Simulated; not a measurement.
# K2F6RhNaC, PBE: a self-consistent calculation at fixed positions

Program: an electronic-structure code (development build), plane waves with its own PAW datasets. The cell is a crystal's, with a point defect. It was generated, and needn't be a real material.

## Input

Lengths are in Å, energies in eV and positions fractional. Keys for the starting density, mixing and convergence are left out.

```yaml
crystal:
  lattice:
    - [-0.005814, 4.269064, 4.282731]
    - [4.287837, 0.000427, 4.276491]
    - [4.285173, 4.260161, 0.00309]
  atoms:
    - { symbol: K, position: [0.237548, 0.257072, 0.253676] }
    - { symbol: K, position: [0.760832, 0.732458, 0.748993] }
    - { symbol: F, position: [0.7655, 0.250351, 0.23544] }
    - { symbol: F, position: [0.227862, 0.777401, 0.253465] }
    - { symbol: F, position: [0.235545, 0.748183, 0.771996] }
    - { symbol: F, position: [0.758944, 0.236798, 0.768539] }
    - { symbol: F, position: [0.248361, 0.210722, 0.77628] }
    - { symbol: F, position: [0.76714, 0.751937, 0.251321] }
    - { symbol: Rh, position: [0.022552, 0.983509, 0.994253] }
    - { symbol: Na, position: [0.490195, 0.521025, 0.504145] }
    - { symbol: C, position: [0.809684, 0.176308, 0.409977] }
kpoints:
  mp_grid: { grid: [4, 4, 4], shift: [0.0, 0.0, 0.5] }
magnetization:
  spin_polarized: false
scf:
  occupations: { method: fermi_dirac }
  lower_state_search: "off"
hamiltonian:
  pseudopotentials: { kind: paw }
  xc: pbe
basis:
  ecutwfc: 420
```

## Result

- Free energy: -16060.1204 eV per cell, -1460.0109 eV per atom (its zero depends on the PAW datasets)
- Energy extrapolated to zero smearing: -16060.0163 eV per cell
- Valence electrons: 90
- k-points at the start of the run: 32
- Spin: not polarised

Electrons near each atom are the smooth valence density's integral over a sphere (radii in Å: K 1.40, F 0.96, Rh 1.40, Na 1.40, C 1.06). The spheres may overlap, only waves up to 11 Å⁻¹ are summed, and the values aren't ionic charges.

| Atom | Electrons |
|---|---|
| K 1 | 7.86 |
| K 2 | 7.87 |
| F 3 | 7.27 |
| F 4 | 6.72 |
| F 5 | 6.73 |
| F 6 | 6.68 |
| F 7 | 6.72 |
| F 8 | 6.69 |
| Rh 9 | 16.59 |
| Na 10 | 8.73 |
| C 11 | 5.98 |

Long-wave Fourier components of the smooth valence density, as its integral over the cell times exp(-iG·r), in electrons:

| h k l | d, Å | Re | Im |
|---|---|---|---|
| 1 0 0 | 4.947 | 11.6 | 0.27 |
| 1 1 1 | 4.938 | 5.67 | -0.80 |
| 0 1 0 | 4.937 | 9.89 | 0.05 |
| 0 0 1 | 4.933 | 6.24 | -0.70 |
| 0 1 1 | 4.289 | 18.0 | 1.09 |
| 1 1 0 | 4.278 | 23.3 | -2.06 |
| 1 0 1 | 4.264 | 20.3 | -5.81 |
| 1 0 -1 | 3.030 | 14.9 | -1.99 |
| 1 2 1 | 3.028 | 14.6 | -1.00 |
| 1 -1 0 | 3.027 | 14.9 | -2.46 |
| 2 1 1 | 3.023 | 16.9 | -2.87 |
| 1 1 2 | 3.021 | 18.0 | 2.78 |
| 0 1 -1 | 3.017 | 16.7 | 0.63 |
| 1 -1 -1 | 2.587 | 1.53 | -5.25 |

This state isn't known to be the ground state.
